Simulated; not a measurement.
# Ce4C4Au4, a composed functional +U: a self-consistent calculation at fixed positions

Program: an electronic-structure code (development build), plane waves with its own PAW datasets. The cell is a known structure type with other elements put in, then strained and with its atoms displaced. It was generated, and needn't be a real material.

## Input

Lengths are in Å, energies in eV and positions fractional. Keys for the starting density, mixing and convergence are left out.

```yaml
crystal:
  lattice:
    - [4.156466, 0.065596, 0.024927]
    - [-2.021421, 3.593791, 0.052409]
    - [0.089867, 0.270062, 15.080109]
  atoms:
    - { symbol: Ce, position: [0.96108, 0.944422, 0.998869] }
    - { symbol: Ce, position: [0.99312, 0.994888, 0.498574] }
    - { symbol: C, position: [0.306129, 0.627232, 0.114512] }
    - { symbol: C, position: [0.662397, 0.338438, 0.625046] }
    - { symbol: C, position: [0.333446, 0.687548, 0.393123] }
    - { symbol: C, position: [0.646514, 0.273619, 0.88486] }
    - { symbol: Au, position: [0.657852, 0.332326, 0.154928] }
    - { symbol: Au, position: [0.341962, 0.705702, 0.662092] }
    - { symbol: Au, position: [0.629586, 0.330969, 0.349553] }
    - { symbol: Au, position: [0.364446, 0.659807, 0.843559] }
    - { symbol: Ce, position: [0.973722, 0.961503, 0.246443] }
    - { symbol: Ce, position: [0.973154, 0.997034, 0.755011] }
kpoints:
  mp_grid: { grid: [5, 5, 2], shift: [0.5, 0.5, 0.5] }
magnetization:
  spin_polarized: false
scf:
  occupations: { method: gaussian, width: 0.0187 }
hamiltonian:
  pseudopotentials: { kind: paw }
  xc: { exchange: { rpbe: 0.27, pbe: 0.73 }, correlation: pbe }
  hubbard:
    projectors: all-electron-ortho-atomic
    sites: [{ species: C, l: p, u_eff: 3.82 }]
basis:
  ecutwfc: 420
```

## Result

- Free energy: -79913.2149 eV per cell, -6659.4346 eV per atom (its zero depends on the PAW datasets)
- Energy extrapolated to zero smearing: -79913.2140 eV per cell
- Valence electrons: 140
- k-points at the start of the run: 25
- Spin: not polarised

Electrons near each atom are the smooth valence density's integral over a sphere (radii in Å: Ce 1.40, C 1.06, Au 1.40). The spheres may overlap, only waves up to 11 Å⁻¹ are summed, and the values aren't ionic charges.

| Atom | Electrons |
|---|---|
| Ce 1 | 9.18 |
| Ce 2 | 9.17 |
| C 3 | 3.35 |
| C 4 | 3.33 |
| C 5 | 3.35 |
| C 6 | 3.37 |
| Au 7 | 18.06 |
| Au 8 | 18.06 |
| Au 9 | 18.00 |
| Au 10 | 18.13 |
| Ce 11 | 9.52 |
| Ce 12 | 9.61 |

Eigenvalues of the Hubbard occupation matrices (for one spin):

- C 3 2p: 0.51 0.53 0.61
- C 4 2p: 0.51 0.53 0.61
- C 5 2p: 0.52 0.53 0.59
- C 6 2p: 0.51 0.53 0.61

Long-wave Fourier components of the smooth valence density, as its integral over the cell times exp(-iG·r), in electrons:

| h k l | d, Å | Re | Im |
|---|---|---|---|
| 0 0 1 | 15.072 | 0.79 | 1.18 |
| 0 0 2 | 7.536 | -24.8 | 1.27 |
| 0 0 3 | 5.024 | -1.38 | -4.57 |
| 0 0 4 | 3.768 | -24.7 | 3.88 |
| 1 0 0 | 3.654 | -14.9 | 3.00 |
| 0 1 0 | 3.623 | -5.85 | 4.08 |
| 1 0 1 | 3.574 | 29.1 | 1.34 |
| 1 -1 0 | 3.557 | -5.52 | -1.62 |
| 0 1 1 | 3.552 | -33.4 | 3.15 |
| 1 0 -1 | 3.529 | -28.0 | 2.72 |
| 0 1 -1 | 3.495 | 29.5 | -1.70 |
| 1 -1 -1 | 3.468 | 35.5 | 4.95 |
| 1 -1 1 | 3.456 | -32.5 | -0.23 |
| 1 0 2 | 3.324 | 11.2 | -2.84 |

This state isn't known to be the ground state.
